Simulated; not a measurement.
# Cr4O6, PBE: a self-consistent calculation at fixed positions

Program: an electronic-structure code (development build), plane waves with its own PAW datasets. The cell is strained, with displaced atoms. It was generated, and needn't be a real material.

## Input

Lengths are in Å, energies in eV and positions fractional. Keys for the starting density, mixing and convergence are left out.

```yaml
crystal:
  lattice:
    - [5.26665997, -0.0191813, 0.00991297]
    - [3.0051158, 4.34690625, 0.05592994]
    - [3.02266251, 1.62426626, 4.07894277]
  atoms:
    - { symbol: Cr, position: [0.10264535, 0.09828064, 0.09542449] }
    - { symbol: Cr, position: [0.38039349, 0.41592441, 0.39964457] }
    - { symbol: Cr, position: [0.90191043, 0.89435628, 0.8963548] }
    - { symbol: Cr, position: [0.59511809, 0.60093305, 0.60240278] }
    - { symbol: O, position: [0.69798878, 0.8109015, 0.24411953] }
    - { symbol: O, position: [0.25817681, 0.68890817, 0.80303535] }
    - { symbol: O, position: [0.80697469, 0.25292906, 0.70039757] }
    - { symbol: O, position: [0.30222486, 0.20298451, 0.73561523] }
    - { symbol: O, position: [0.75199294, 0.30016082, 0.194239] }
    - { symbol: O, position: [0.20100091, 0.7537823, 0.29951812] }
kpoints:
  mp_grid: { grid: [5, 5, 5], shift: [0.0, 0.5, 0.5] }
magnetization:
  spin_polarized: false
scf:
  occupations: { method: methfessel_paxton, width: 0.1177 }
  lower_state_search: "off"
hamiltonian:
  pseudopotentials: { kind: paw }
  xc: pbe
basis:
  ecutwfc: 420
```

## Result

- Free energy: -16886.7047 eV per cell, -1688.6705 eV per atom (its zero depends on the PAW datasets)
- Energy extrapolated to zero smearing: -16886.7041 eV per cell
- Valence electrons: 92
- k-points at the start of the run: 63
- Spin: not polarised

Electrons near each atom are the smooth valence density's integral over a sphere (radii in Å: Cr 1.40, O 0.95). The spheres may overlap, only waves up to 11 Å⁻¹ are summed, and the values aren't ionic charges.

| Atom | Electrons |
|---|---|
| Cr 1 | 18.95 |
| Cr 2 | 19.22 |
| Cr 3 | 18.80 |
| Cr 4 | 19.09 |
| O 5 | 6.53 |
| O 6 | 6.64 |
| O 7 | 6.56 |
| O 8 | 6.64 |
| O 9 | 6.38 |
| O 10 | 6.89 |

Long-wave Fourier components of the smooth valence density, as its integral over the cell times exp(-iG·r), in electrons:

| h k l | d, Å | Re | Im |
|---|---|---|---|
| 1 1 1 | 4.473 | 0.64 | -0.13 |
| 1 0 0 | 4.059 | 0.48 | -1.60 |
| 0 0 1 | 4.054 | 0.17 | 0.57 |
| 0 1 0 | 4.025 | -0.80 | 1.08 |
| 0 1 1 | 3.637 | 22.2 | -0.55 |
| 1 0 1 | 3.573 | 20.5 | 1.05 |
| 1 1 0 | 3.551 | 21.2 | 0.22 |
| 1 1 2 | 2.651 | -35.3 | -0.09 |
| 1 2 1 | 2.626 | -34.4 | -1.01 |
| 2 1 1 | 2.619 | -35.3 | -1.39 |
| 1 0 -1 | 2.464 | 24.5 | 1.32 |
| 1 -1 0 | 2.458 | 24.3 | 2.27 |
| 0 1 -1 | 2.429 | 24.0 | 0.30 |
| 1 2 2 | 2.292 | 0.74 | -1.67 |

This state isn't known to be the ground state.
